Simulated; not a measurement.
# CeB6, PBE: a self-consistent calculation at fixed positions

Program: an electronic-structure code (development build), plane waves with its own PAW datasets. The cell matches entry 5910033 of the Crystallography Open Database, at 1.013 times its volume per atom.

## Input

Lengths are in Å, energies in eV and positions fractional. Keys for the starting density, mixing and convergence are left out.

```yaml
crystal:
  lattice:
    - [4.14647697, 0.0, 0.0]
    - [0.0, 4.14647697, 0.0]
    - [0.0, 0.0, 4.14647697]
  atoms:
    - { symbol: Ce, position: [0.0, 0.0, 0.0] }
    - { symbol: B, position: [0.5, 0.5, 0.207] }
    - { symbol: B, position: [0.5, 0.5, 0.793] }
    - { symbol: B, position: [0.207, 0.5, 0.5] }
    - { symbol: B, position: [0.793, 0.5, 0.5] }
    - { symbol: B, position: [0.5, 0.207, 0.5] }
    - { symbol: B, position: [0.5, 0.793, 0.5] }
kpoints:
  mp_grid: { grid: [4, 4, 4], shift: [0.5, 0.5, 0.5] }
magnetization:
  spin_polarized: true
scf:
  occupations: { method: fermi_dirac, width: 0.0313 }
hamiltonian:
  pseudopotentials: { kind: paw }
  xc: pbe
basis:
  ecutwfc: 420
```

## Result

- Free energy: -7514.5066 eV per cell, -1073.5009 eV per atom (its zero depends on the PAW datasets)
- Energy extrapolated to zero smearing: -7514.5004 eV per cell
- Valence electrons: 30
- k-points at the start of the run: 4
- Spin: collinear
- Total spin moment of the cell: about -1.3 μB

Electrons near each atom are the smooth valence density's integral over a sphere (radii in Å: Ce 1.40, B 1.15). The spheres may overlap, only waves up to 11 Å⁻¹ are summed, and the values aren't ionic charges. The spin moments are the program's own, from other spheres that don't overlap.

| Atom | Electrons | Spin moment, μB |
|---|---|---|
| Ce 1 | 9.28 | -1.02 |
| B 2 | 3.66 | 0.00 |
| B 3 | 3.66 | 0.00 |
| B 4 | 3.66 | 0.00 |
| B 5 | 3.66 | 0.00 |
| B 6 | 3.66 | 0.00 |
| B 7 | 3.66 | 0.00 |

Long-wave Fourier components of the smooth valence density, as its integral over the cell times exp(-iG·r), in electrons:

| h k l | d, Å | Re | Im |
|---|---|---|---|
| 0 0 1 | 4.146 | -0.10 | 0.00 |
| 0 1 0 | 4.146 | -0.10 | 0.00 |
| 1 0 0 | 4.146 | -0.10 | 0.00 |
| 0 1 1 | 2.932 | 5.67 | 0.00 |
| 0 1 -1 | 2.932 | 5.67 | 0.00 |
| 1 0 1 | 2.932 | 5.67 | 0.00 |
| 1 0 -1 | 2.932 | 5.67 | 0.00 |
| 1 1 0 | 2.932 | 5.67 | 0.00 |
| 1 -1 0 | 2.932 | 5.67 | 0.00 |
| 1 1 1 | 2.394 | 4.39 | 0.00 |
| 1 1 -1 | 2.394 | 4.39 | 0.00 |
| 1 -1 1 | 2.394 | 4.39 | 0.00 |
| 1 -1 -1 | 2.394 | 4.39 | 0.00 |
| 0 0 2 | 2.073 | 3.26 | 0.00 |

This state isn't known to be the ground state. An open f shell has many self-consistent states, and a run often ends in a higher one.
